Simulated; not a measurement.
# In3Eu, r2SCAN: a self-consistent calculation at fixed positions

Program: an electronic-structure code (development build), plane waves with its own PAW datasets. The cell is a known structure type with other elements put in, at an estimated volume. It was generated, and needn't be a real material.

## Input

Lengths are in Å, energies in eV and positions fractional. Keys for the starting density, mixing and convergence are left out.

```yaml
crystal:
  lattice:
    - [4.718727, 0.0, 0.0]
    - [0.0, 4.718727, 0.0]
    - [0.0, 0.0, 4.718727]
  atoms:
    - { symbol: In, position: [0.0, 0.5, 0.5] }
    - { symbol: In, position: [0.5, 0.0, 0.5] }
    - { symbol: In, position: [0.5, 0.5, 0.0] }
    - { symbol: Eu, position: [0.0, 0.0, 0.0] }
kpoints:
  mp_grid: { grid: [4, 4, 4], shift: [0.0, 0.0, 0.0] }
magnetization:
  spin_polarized: false
scf:
  occupations: { method: tetrahedron }
hamiltonian:
  pseudopotentials: { kind: paw }
  xc: r2scan
basis:
  ecutwfc: 500
```

## Result

- Free energy: -25610.4547 eV per cell, -6402.6137 eV per atom (its zero depends on the PAW datasets)
- Valence electrons: 56
- k-points at the start of the run: 36 (the crystal's symmetry wasn't imposed)
- Spin: not polarised

Electrons near each atom are the smooth valence density's integral over a sphere (radii in Å: In 1.40, Eu 1.40). The spheres may overlap, only waves up to 11 Å⁻¹ are summed, and the values aren't ionic charges.

| Atom | Electrons |
|---|---|
| In 1 | 11.44 |
| In 2 | 11.44 |
| In 3 | 11.44 |
| Eu 4 | 14.72 |

Long-wave Fourier components of the smooth valence density, as its integral over the cell times exp(-iG·r), in electrons:

| h k l | d, Å | Re | Im |
|---|---|---|---|
| 0 0 1 | 4.719 | 2.86 | 0.00 |
| 0 1 0 | 4.719 | 2.86 | 0.00 |
| 1 0 0 | 4.719 | 2.86 | 0.00 |
| 0 1 1 | 3.337 | 2.12 | 0.00 |
| 0 1 -1 | 3.337 | 2.13 | 0.00 |
| 1 0 1 | 3.337 | 2.12 | 0.00 |
| 1 0 -1 | 3.337 | 2.13 | 0.00 |
| 1 1 0 | 3.337 | 2.13 | 0.00 |
| 1 -1 0 | 3.337 | 2.12 | 0.00 |
| 1 1 1 | 2.724 | 29.3 | 0.00 |
| 1 1 -1 | 2.724 | 29.4 | 0.00 |
| 1 -1 1 | 2.724 | 29.3 | 0.00 |
| 1 -1 -1 | 2.724 | 29.3 | 0.00 |
| 0 0 2 | 2.359 | 25.1 | 0.00 |

This state isn't known to be the ground state.
